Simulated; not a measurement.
# I2Sb2S4Mn2, a composed functional: a self-consistent calculation at fixed positions

Program: an electronic-structure code (development build), plane waves with its own PAW datasets. The cell is a known structure type with other elements put in, then strained and with its atoms displaced. It was generated, and needn't be a real material.

## Input

Lengths are in Å, energies in eV and positions fractional. Keys for the starting density, mixing and convergence are left out.

```yaml
crystal:
  lattice:
    - [0.009882, 3.815785, -0.053716]
    - [6.270385, -1.891586, 0.039689]
    - [0.191585, 0.135009, -9.578744]
  atoms:
    - { symbol: I, position: [0.320417, 0.71363, 0.912333] }
    - { symbol: I, position: [0.612565, 0.253908, 0.089869] }
    - { symbol: Sb, position: [0.300008, 0.604191, 0.320666] }
    - { symbol: Sb, position: [0.69329, 0.429116, 0.689189] }
    - { symbol: S, position: [0.045696, 0.135939, 0.726585] }
    - { symbol: S, position: [0.923719, 0.852586, 0.262844] }
    - { symbol: S, position: [0.391402, 0.733103, 0.554093] }
    - { symbol: S, position: [0.621843, 0.280016, 0.44223] }
    - { symbol: Mn, position: [0.981197, 0.987216, 0.508726] }
    - { symbol: Mn, position: [0.988904, 0.990033, 0.00204] }
kpoints:
  mp_grid: { grid: [5, 3, 2], shift: [0.5, 0.0, 0.0] }
magnetization:
  spin_polarized: false
scf:
  occupations: { method: fermi_dirac }
  lower_state_search: "off"
hamiltonian:
  pseudopotentials: { kind: paw }
  xc:
    exchange: { pbe: { weight: 1.0, kappa: 0.918, mu: 0.1233 } }
    correlation: pbe
basis:
  ecutwfc: 420
```

## Result

- Free energy: -38902.4382 eV per cell, -3890.2438 eV per atom (its zero depends on the PAW datasets)
- Energy extrapolated to zero smearing: -38902.2013 eV per cell
- Valence electrons: 118
- k-points at the start of the run: 16
- Spin: not polarised

Electrons near each atom are the smooth valence density's integral over a sphere (radii in Å: I 1.40, Sb 1.40, S 1.32, Mn 1.40). The spheres may overlap, only waves up to 11 Å⁻¹ are summed, and the values aren't ionic charges.

| Atom | Electrons |
|---|---|
| I 1 | 15.08 |
| I 2 | 15.08 |
| Sb 3 | 13.07 |
| Sb 4 | 12.92 |
| S 5 | 5.25 |
| S 6 | 5.32 |
| S 7 | 5.34 |
| S 8 | 5.20 |
| Mn 9 | 14.33 |
| Mn 10 | 14.24 |

Long-wave Fourier components of the smooth valence density, as its integral over the cell times exp(-iG·r), in electrons:

| h k l | d, Å | Re | Im |
|---|---|---|---|
| 0 0 1 | 9.576 | 4.31 | 0.60 |
| 0 1 0 | 6.274 | 6.38 | 4.08 |
| 0 1 1 | 5.292 | 6.58 | -3.50 |
| 0 1 -1 | 5.206 | 5.11 | 0.48 |
| 0 0 2 | 4.788 | 19.7 | -1.31 |
| 0 1 2 | 3.840 | 2.93 | -3.29 |
| 0 1 -2 | 3.774 | 54.4 | 5.16 |
| 1 0 0 | 3.654 | 3.57 | -0.13 |
| 1 -1 0 | 3.645 | 4.45 | -1.46 |
| 1 0 1 | 3.451 | -8.81 | -0.36 |
| 1 -1 1 | 3.431 | -5.07 | -0.66 |
| 1 -1 -1 | 3.382 | -13.2 | -3.83 |
| 1 0 -1 | 3.378 | -1.01 | -4.84 |
| 0 0 3 | 3.192 | 14.5 | -0.11 |

This state isn't known to be the ground state.
